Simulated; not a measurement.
# Mn3Rh, PBE: a self-consistent calculation at fixed positions

Program: an electronic-structure code (development build), plane waves with its own PAW datasets. The cell is a known structure type with other elements put in, at an estimated volume, with no exact symmetry. It was generated, and needn't be a real material.

## Input

Lengths are in Å, energies in eV and positions fractional. Keys for the starting density, mixing and convergence are left out.

```yaml
crystal:
  lattice:
    - [3.852402, -0.018511, 0.010619]
    - [-0.018511, 3.814565, -0.007644]
    - [0.010619, -0.007644, 3.811716]
  atoms:
    - { symbol: Mn, position: [0.990733, 0.481674, 0.479575], spin: 3.52, spin_axis: [0.27344, -0.2724, 0.92251] }
    - { symbol: Mn, position: [0.493244, 0.014783, 0.487767], spin: 3.52, spin_axis: [-0.45888, -0.11321, 0.88125] }
    - { symbol: Mn, position: [0.536985, 0.484151, 0.999909], spin: 3.52, spin_axis: [-0.46548, -0.78254, -0.41348] }
    - { symbol: Rh, position: [0.983934, 0.994495, 0.017178] }
kpoints:
  mp_grid: { grid: [5, 5, 5], shift: [0.5, 0.0, 0.0] }
magnetization:
  noncollinear: true
  spin_orbit: false
scf:
  occupations: { method: gaussian, width: 0.0294 }
hamiltonian:
  pseudopotentials: { kind: paw }
  xc: pbe
basis:
  ecutwfc: 420
```

## Result

The moments were held by a constraint that the input above leaves out: spin_locking {"lock_directions": true}.

- Free energy: -18099.0750 eV per cell, -4524.7687 eV per atom (its zero depends on the PAW datasets)
- Energy extrapolated to zero smearing: -18099.0744 eV per cell
- Valence electrons: 62
- k-points at the start of the run: 125
- Spin: spinor wavefunctions
- Total spin moment of the cell: about (-2.0, -3.7, 4.3) μB

Electrons near each atom are the smooth valence density's integral over a sphere (radii in Å: Mn 1.40, Rh 1.40). The spheres may overlap, only waves up to 11 Å⁻¹ are summed, and the values aren't ionic charges. The spin moments are the program's own, under a smooth weight round each atom that overlaps its neighbours', so an atom can show some of a neighbour's spin and they needn't add up to the total.

| Atom | Electrons | Spin moment (x, y, z), μB |
|---|---|---|
| Mn 1 | 14.52 | 0.76, -0.80, 2.64 |
| Mn 2 | 14.50 | -1.29, -0.34, 2.49 |
| Mn 3 | 14.52 | -1.35, -2.28, -1.17 |
| Rh 4 | 16.38 | -0.02, -0.04, 0.10 |

Long-wave Fourier components of the smooth valence density, as the integral over the cell of the density times exp(-iG·r), in electrons:

| h k l | d, Å | Re | Im |
|---|---|---|---|
| 1 0 0 | 3.852 | 1.13 | 4.22 |
| 0 1 0 | 3.814 | 0.95 | -3.20 |
| 0 0 1 | 3.812 | 0.92 | -3.79 |
| 1 -1 0 | 2.724 | -0.39 | -3.30 |
| 1 0 1 | 2.717 | 0.43 | 1.52 |
| 1 0 -1 | 2.702 | 0.12 | 4.61 |
| 0 1 -1 | 2.702 | 0.14 | 1.94 |
| 1 1 0 | 2.697 | 0.02 | -1.15 |
| 0 1 1 | 2.691 | -0.22 | 0.81 |
| 1 -1 1 | 2.223 | 31.8 | -0.67 |
| 1 -1 -1 | 2.209 | 31.5 | -2.38 |
| 1 1 1 | 2.203 | 31.7 | 1.78 |
| 1 1 -1 | 2.201 | 31.7 | 0.07 |
| 2 0 0 | 1.926 | 26.8 | -0.53 |
